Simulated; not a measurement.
# SnSrLi2B4, PBE: a self-consistent calculation at fixed positions

Program: an electronic-structure code (development build), plane waves with its own PAW datasets. The cell is a known structure type with other elements put in, then strained and with its atoms displaced. It was generated, and needn't be a real material.

## Input

Lengths are in Å, energies in eV and positions fractional. Keys for the starting density, mixing and convergence are left out.

```yaml
crystal:
  lattice:
    - [-2.961559, 2.942895, 3.704799]
    - [2.840938, -2.653706, 3.36015]
    - [2.976313, 2.66846, -3.461592]
  atoms:
    - { symbol: Sn, position: [0.006756, 0.012133, 0.025452] }
    - { symbol: Sr, position: [0.522008, 0.50552, 0.001919] }
    - { symbol: Li, position: [0.233815, 0.728139, 0.467493] }
    - { symbol: Li, position: [0.742754, 0.231731, 0.465504] }
    - { symbol: B, position: [0.074834, 0.044736, 0.430316] }
    - { symbol: B, position: [0.980095, 0.38126, 0.014983] }
    - { symbol: B, position: [0.60752, 0.59818, 0.605246] }
    - { symbol: B, position: [0.397136, 0.971062, 0.00693] }
kpoints:
  mp_grid: { grid: [4, 4, 5], shift: [0.0, 0.5, 0.5] }
magnetization:
  spin_polarized: false
scf:
  occupations: { method: gaussian, width: 0.2564 }
  lower_state_search: "off"
hamiltonian:
  pseudopotentials: { kind: paw }
  xc: pbe
basis:
  ecutwfc: 420
```

## Result

- Free energy: -10588.4048 eV per cell, -1323.5506 eV per atom (its zero depends on the PAW datasets)
- Energy extrapolated to zero smearing: -10588.3172 eV per cell
- Valence electrons: 42
- k-points at the start of the run: 40
- Spin: not polarised

Electrons near each atom are the smooth valence density's integral over a sphere (radii in Å: Sn 1.40, Sr 1.40, Li 1.40, B 1.15). The spheres may overlap, only waves up to 11 Å⁻¹ are summed, and the values aren't ionic charges.

| Atom | Electrons |
|---|---|
| Sn 1 | 12.96 |
| Sr 2 | 8.29 |
| Li 3 | 3.50 |
| Li 4 | 3.32 |
| B 5 | 2.73 |
| B 6 | 2.69 |
| B 7 | 2.46 |
| B 8 | 2.46 |

Long-wave Fourier components of the smooth valence density, as its integral over the cell times exp(-iG·r), in electrons:

| h k l | d, Å | Re | Im |
|---|---|---|---|
| 1 0 0 | 4.573 | 4.71 | -0.18 |
| 1 0 -1 | 4.563 | 4.95 | 2.96 |
| 0 1 0 | 4.409 | 4.59 | -1.01 |
| 0 1 -1 | 4.212 | 4.93 | 1.38 |
| 0 0 1 | 4.047 | 12.4 | -2.52 |
| 1 -1 0 | 4.018 | 12.3 | -0.31 |
| 1 1 -1 | 3.521 | 6.32 | -0.59 |
| 1 -1 -1 | 2.907 | 11.5 | 0.26 |
| 1 -1 1 | 2.798 | 11.4 | -0.03 |
| 2 0 -1 | 2.767 | 15.5 | 2.68 |
| 1 1 0 | 2.706 | 14.6 | -4.34 |
| 1 1 -2 | 2.610 | 14.1 | -2.65 |
| 0 2 -1 | 2.544 | 13.6 | 2.67 |
| 2 -1 -1 | 2.472 | 3.34 | 3.66 |

This state isn't known to be the ground state.
